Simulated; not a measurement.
# Li2P2S14Ga4Cs4, r2SCAN: a self-consistent calculation at fixed positions

Program: an electronic-structure code (development build), plane waves with its own PAW datasets. The cell is a stack of two films. It was generated, and needn't be a real material.

## Input

Lengths are in Å, energies in eV and positions fractional. Keys for the starting density, mixing and convergence are left out.

```yaml
crystal:
  lattice:
    - [6.769277, -0.103956, 0.039046]
    - [2.401559, 5.488697, -0.017583]
    - [0.101461, -0.102184, 17.674523]
  atoms:
    - { symbol: Li, position: [0.875636, 0.67433, 0.23551] }
    - { symbol: Li, position: [0.388136, 0.157994, 0.237842] }
    - { symbol: P, position: [0.593943, 0.877271, 0.066668] }
    - { symbol: P, position: [0.343235, 0.629924, 0.109775] }
    - { symbol: S, position: [0.234838, 0.976378, 0.086296] }
    - { symbol: S, position: [0.683535, 0.528351, 0.088672] }
    - { symbol: S, position: [0.727997, 0.979344, 0.136787] }
    - { symbol: S, position: [0.216874, 0.487315, 0.030655] }
    - { symbol: S, position: [0.979074, 0.245357, 0.251329] }
    - { symbol: S, position: [0.28578, 0.562388, 0.213275] }
    - { symbol: Ga, position: [0.000398, 0.376447, 0.335568] }
    - { symbol: Ga, position: [0.520467, 0.378345, 0.682174] }
    - { symbol: Ga, position: [0.02752, 0.868416, 0.34055] }
    - { symbol: Ga, position: [0.531159, 0.867738, 0.685202] }
    - { symbol: Cs, position: [0.009775, 0.375794, 0.582295] }
    - { symbol: Cs, position: [0.527081, 0.369312, 0.92091] }
    - { symbol: Cs, position: [0.522499, 0.881262, 0.438869] }
    - { symbol: Cs, position: [0.025097, 0.858748, 0.775855] }
    - { symbol: S, position: [0.196694, 0.529223, 0.409601] }
    - { symbol: S, position: [0.694185, 0.526967, 0.747028] }
    - { symbol: S, position: [0.83323, 0.220649, 0.409842] }
    - { symbol: S, position: [0.329987, 0.216364, 0.749888] }
    - { symbol: S, position: [0.342946, 0.712158, 0.621726] }
    - { symbol: S, position: [0.82811, 0.716076, 0.954497] }
    - { symbol: S, position: [0.684649, 0.025901, 0.615322] }
    - { symbol: S, position: [0.19177, 0.036843, 0.955937] }
kpoints:
  mp_grid: { grid: [3, 3, 1], shift: [0.0, 0.0, 0.0] }
magnetization:
  spin_polarized: false
scf:
  occupations: { method: fermi_dirac }
  lower_state_search: "off"
hamiltonian:
  pseudopotentials: { kind: paw }
  xc: r2scan
basis:
  ecutwfc: 500
```

## Result

- Free energy: -52524.6461 eV per cell, -2020.1787 eV per atom (its zero depends on the PAW datasets)
- Energy extrapolated to zero smearing: -52524.5574 eV per cell
- Valence electrons: 188
- k-points at the start of the run: 5
- Spin: not polarised

Electrons near each atom are the smooth valence density's integral over a sphere (radii in Å: Li 1.40, P 1.39, S 1.32, Ga 1.40, Cs 1.40). The spheres may overlap, only waves up to 11 Å⁻¹ are summed, and the values aren't ionic charges.

| Atom | Electrons |
|---|---|
| Li 1 | 2.88 |
| Li 2 | 2.57 |
| P 3 | 5.67 |
| P 4 | 5.90 |
| S 5 | 5.58 |
| S 6 | 5.64 |
| S 7 | 5.79 |
| S 8 | 5.50 |
| S 9 | 6.12 |
| S 10 | 5.60 |
| Ga 11 | 13.37 |
| Ga 12 | 12.78 |
| Ga 13 | 12.06 |
| Ga 14 | 12.85 |
| Cs 15 | 6.69 |
| Cs 16 | 6.75 |
| Cs 17 | 6.68 |
| Cs 18 | 6.70 |
| S 19 | 5.36 |
| S 20 | 5.60 |
| S 21 | 5.46 |
| S 22 | 5.45 |
| S 23 | 5.56 |
| S 24 | 5.06 |
| S 25 | 5.58 |
| S 26 | 5.08 |

Long-wave Fourier components of the smooth valence density, as its integral over the cell times exp(-iG·r), in electrons:

| h k l | d, Å | Re | Im |
|---|---|---|---|
| 0 0 1 | 17.673 | -8.15 | -2.06 |
| 0 0 2 | 8.836 | -19.9 | -11.9 |
| 1 0 0 | 6.243 | -3.00 | -2.80 |
| 1 0 1 | 5.914 | -15.6 | -43.9 |
| 0 0 3 | 5.891 | 48.1 | -20.5 |
| 1 0 -1 | 5.859 | -1.70 | 36.0 |
| 0 1 0 | 5.525 | -5.72 | 4.66 |
| 0 1 -1 | 5.290 | -0.95 | 4.27 |
| 1 1 0 | 5.271 | -1.05 | -0.40 |
| 0 1 1 | 5.256 | -1.26 | 7.67 |
| 1 0 2 | 5.135 | 0.69 | 38.7 |
| 1 0 -2 | 5.063 | -5.17 | -40.8 |
| 1 1 1 | 5.054 | 1.09 | 4.54 |
| 1 1 -1 | 5.048 | 4.15 | 1.69 |

This state isn't known to be the ground state.
